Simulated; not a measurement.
# YbCuGa3, r2SCAN: a self-consistent calculation at fixed positions

Program: an electronic-structure code (development build), plane waves with its own PAW datasets. The cell is a known structure type with other elements put in, at an estimated volume. It was generated, and needn't be a real material.

## Input

Lengths are in Å, energies in eV and positions fractional. Keys for the starting density, mixing and convergence are left out.

```yaml
crystal:
  lattice:
    - [0.0, 4.15012, 0.0]
    - [4.15012, 0.0, 0.0]
    - [2.07506, 2.07506, -5.097516]
  atoms:
    - { symbol: Yb, position: [0.1365, 0.1365, 0.727] }
    - { symbol: Cu, position: [0.5221, 0.5221, 0.9558] }
    - { symbol: Ga, position: [0.8858, 0.3858, 0.2284] }
    - { symbol: Ga, position: [0.3858, 0.8858, 0.2284] }
    - { symbol: Ga, position: [0.7504, 0.7504, 0.4992] }
kpoints:
  mp_grid: { grid: [5, 5, 4], shift: [0.5, 0.5, 0.5] }
magnetization:
  spin_polarized: false
scf:
  occupations: { method: fermi_dirac }
  lower_state_search: standard
hamiltonian:
  pseudopotentials: { kind: paw }
  xc: r2scan
basis:
  ecutwfc: 500
```

## Result

- Free energy: -31810.1182 eV per cell, -6362.0236 eV per atom (its zero depends on the PAW datasets)
- Energy extrapolated to zero smearing: -31810.0546 eV per cell
- Valence electrons: 82
- k-points at the start of the run: 30
- Spin: not polarised

Electrons near each atom are the smooth valence density's integral over a sphere (radii in Å: Yb 1.40, Cu 1.40, Ga 1.40). The spheres may overlap, only waves up to 11 Å⁻¹ are summed, and the values aren't ionic charges.

| Atom | Electrons |
|---|---|
| Yb 1 | 21.97 |
| Cu 2 | 18.85 |
| Ga 3 | 12.35 |
| Ga 4 | 12.35 |
| Ga 5 | 12.47 |

Long-wave Fourier components of the smooth valence density, as its integral over the cell times exp(-iG·r), in electrons:

| h k l | d, Å | Re | Im |
|---|---|---|---|
| 0 0 1 | 5.098 | 5.38 | 2.75 |
| 0 1 0 | 3.844 | -3.71 | -1.57 |
| 0 1 1 | 3.844 | -3.72 | 1.56 |
| 1 0 0 | 3.844 | -3.71 | -1.57 |
| 1 0 1 | 3.844 | -3.72 | 1.56 |
| 1 1 1 | 2.935 | 21.6 | 0.00 |
| 1 -1 0 | 2.935 | 21.6 | 0.00 |
| 0 1 2 | 2.629 | -25.3 | 11.0 |
| 0 1 -1 | 2.629 | -25.3 | -11.0 |
| 1 0 2 | 2.629 | -25.3 | 11.0 |
| 1 0 -1 | 2.629 | -25.3 | -11.0 |
| 0 0 2 | 2.549 | -10.4 | -1.45 |
| 1 1 0 | 2.543 | 0.27 | -34.5 |
| 1 1 2 | 2.543 | 0.27 | 34.5 |

This state isn't known to be the ground state.
